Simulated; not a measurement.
# O3LaV, PBE with spin-orbit coupling: a self-consistent calculation at fixed positions

Program: an electronic-structure code (development build), plane waves with its own PAW datasets. The cell matches entry 4124856 of the Crystallography Open Database, at 1.012 times its volume per atom.

## Input

Lengths are in Å, energies in eV and positions fractional. Keys for the starting density, mixing and convergence are left out.

```yaml
crystal:
  lattice:
    - [3.925248, 0.0, 0.0]
    - [0.0, 3.925248, 0.0]
    - [0.0, 0.0, 3.925248]
  atoms:
    - { symbol: O, position: [0.5, 0.5, 0.0] }
    - { symbol: O, position: [0.0, 0.5, 0.5] }
    - { symbol: O, position: [0.5, 0.0, 0.5] }
    - { symbol: La, position: [0.0, 0.0, 0.0] }
    - { symbol: V, position: [0.5, 0.5, 0.5], spin: 2, spin_axis: [0.0, 0.0, 1.0] }
kpoints:
  mp_grid: { grid: [5, 5, 5], shift: [0.5, 0.5, 0.5] }
magnetization:
  noncollinear: true
  spin_orbit: true
scf:
  occupations: { method: fermi_dirac }
hamiltonian:
  pseudopotentials: { kind: paw_fr }
  xc: pbe
basis:
  ecutwfc: 420
```

## Result

- Free energy: -10877.1201 eV per cell, -2175.4240 eV per atom (its zero depends on the PAW datasets)
- Energy extrapolated to zero smearing: -10877.0727 eV per cell
- Valence electrons: 42
- k-points at the start of the run: 18
- Spin: spinor wavefunctions
- Total spin moment of the cell: about (0.0, 0.0, 1.9) μB

Electrons near each atom are the smooth valence density's integral over a sphere (radii in Å: O 0.95, La 1.40, V 1.40). The spheres may overlap, only waves up to 11 Å⁻¹ are summed, and the values aren't ionic charges. The spin moments are the program's own, under a smooth weight round each atom that overlaps its neighbours', so an atom can show some of a neighbour's spin and they needn't add up to the total.

| Atom | Electrons | Spin moment (x, y, z), μB |
|---|---|---|
| O 1 | 5.72 | 0.00, 0.00, 0.18 |
| O 2 | 5.72 | 0.00, 0.00, 0.18 |
| O 3 | 5.72 | 0.00, 0.00, 0.18 |
| La 4 | 8.11 | 0.00, 0.00, 0.07 |
| V 5 | 13.27 | 0.00, 0.00, 1.43 |

Long-wave Fourier components of the smooth valence density, as the integral over the cell of the density times exp(-iG·r), in electrons:

| h k l | d, Å | Re | Im |
|---|---|---|---|
| 0 0 1 | 3.925 | -9.06 | 0.00 |
| 0 1 0 | 3.925 | -9.06 | 0.00 |
| 1 0 0 | 3.925 | -9.06 | 0.00 |
| 0 1 1 | 2.776 | 7.04 | 0.00 |
| 0 1 -1 | 2.776 | 7.04 | 0.00 |
| 1 0 1 | 2.776 | 7.04 | 0.00 |
| 1 0 -1 | 2.776 | 7.04 | 0.00 |
| 1 1 0 | 2.776 | 7.04 | 0.00 |
| 1 -1 0 | 2.776 | 7.04 | 0.00 |
| 1 1 1 | 2.266 | 6.29 | 0.00 |
| 1 1 -1 | 2.266 | 6.29 | 0.00 |
| 1 -1 1 | 2.266 | 6.29 | 0.00 |
| 1 -1 -1 | 2.266 | 6.29 | 0.00 |
| 0 0 2 | 1.963 | 15.7 | 0.00 |

This state isn't known to be the ground state.
